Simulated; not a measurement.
# O8Eu2Ir2, a composed functional: a self-consistent calculation at fixed positions

Program: an electronic-structure code (development build), plane waves with its own PAW datasets. The cell is a known structure type with other elements put in, at an estimated volume. It was generated, and needn't be a real material.

## Input

Lengths are in Å, energies in eV and positions fractional. Keys for the starting density, mixing and convergence are left out.

```yaml
crystal:
  lattice:
    - [5.246456, 0.0, 0.0]
    - [0.0, 6.389604, 0.0]
    - [0.0, 0.0, 5.562943]
  atoms:
    - { symbol: O, position: [0.254, 0.3757, 0.3939] }
    - { symbol: O, position: [0.746, 0.3757, 0.1061] }
    - { symbol: O, position: [0.746, 0.6243, 0.6061] }
    - { symbol: O, position: [0.254, 0.6243, 0.8939] }
    - { symbol: Eu, position: [0.0, 0.1773, 0.25] }
    - { symbol: Eu, position: [0.0, 0.8227, 0.75] }
    - { symbol: O, position: [0.2176, 0.108, 0.9321] }
    - { symbol: O, position: [0.7824, 0.108, 0.5679] }
    - { symbol: O, position: [0.7824, 0.892, 0.0679] }
    - { symbol: O, position: [0.2176, 0.892, 0.4321] }
    - { symbol: Ir, position: [0.5, 0.6712, 0.25] }
    - { symbol: Ir, position: [0.5, 0.3288, 0.75] }
kpoints:
  mp_grid: { grid: [4, 3, 3], shift: [0.5, 0.5, 0.0] }
magnetization:
  spin_polarized: false
scf:
  occupations: { method: fermi_dirac }
  lower_state_search: standard
hamiltonian:
  pseudopotentials: { kind: paw }
  xc: { exchange: r2scan, correlation: pbesol }
basis:
  ecutwfc: 500
```

## Result

- Free energy: -46042.5970 eV per cell, -3836.8831 eV per atom (its zero depends on the PAW datasets)
- Energy extrapolated to zero smearing: -46042.3115 eV per cell
- Valence electrons: 116
- k-points at the start of the run: 12
- Spin: not polarised

Electrons near each atom are the smooth valence density's integral over a sphere (radii in Å: O 0.95, Eu 1.40, Ir 1.40). The spheres may overlap, only waves up to 11 Å⁻¹ are summed, and the values aren't ionic charges.

| Atom | Electrons |
|---|---|
| O 1 | 5.58 |
| O 2 | 5.58 |
| O 3 | 5.58 |
| O 4 | 5.58 |
| Eu 5 | 15.18 |
| Eu 6 | 15.18 |
| O 7 | 5.57 |
| O 8 | 5.57 |
| O 9 | 5.57 |
| O 10 | 5.57 |
| Ir 11 | 15.11 |
| Ir 12 | 15.11 |

Long-wave Fourier components of the smooth valence density, as its integral over the cell times exp(-iG·r), in electrons:

| h k l | d, Å | Re | Im |
|---|---|---|---|
| 0 1 0 | 6.390 | 0.37 | 0.00 |
| 1 0 0 | 5.247 | 3.23 | 0.00 |
| 0 1 1 | 4.196 | -3.50 | 0.00 |
| 0 1 -1 | 4.196 | 3.50 | 0.00 |
| 1 1 0 | 4.055 | 25.5 | 0.00 |
| 1 -1 0 | 4.055 | 25.5 | 0.00 |
| 1 1 1 | 3.277 | -35.8 | 0.00 |
| 1 1 -1 | 3.277 | 35.4 | 0.00 |
| 1 -1 1 | 3.277 | 35.8 | 0.00 |
| 1 -1 -1 | 3.277 | -35.4 | 0.00 |
| 0 2 0 | 3.195 | -19.5 | 0.00 |
| 0 0 2 | 2.781 | -20.7 | 0.00 |
| 0 2 1 | 2.770 | -11.8 | 0.00 |
| 0 2 -1 | 2.770 | 11.8 | 0.00 |

This state isn't known to be the ground state.
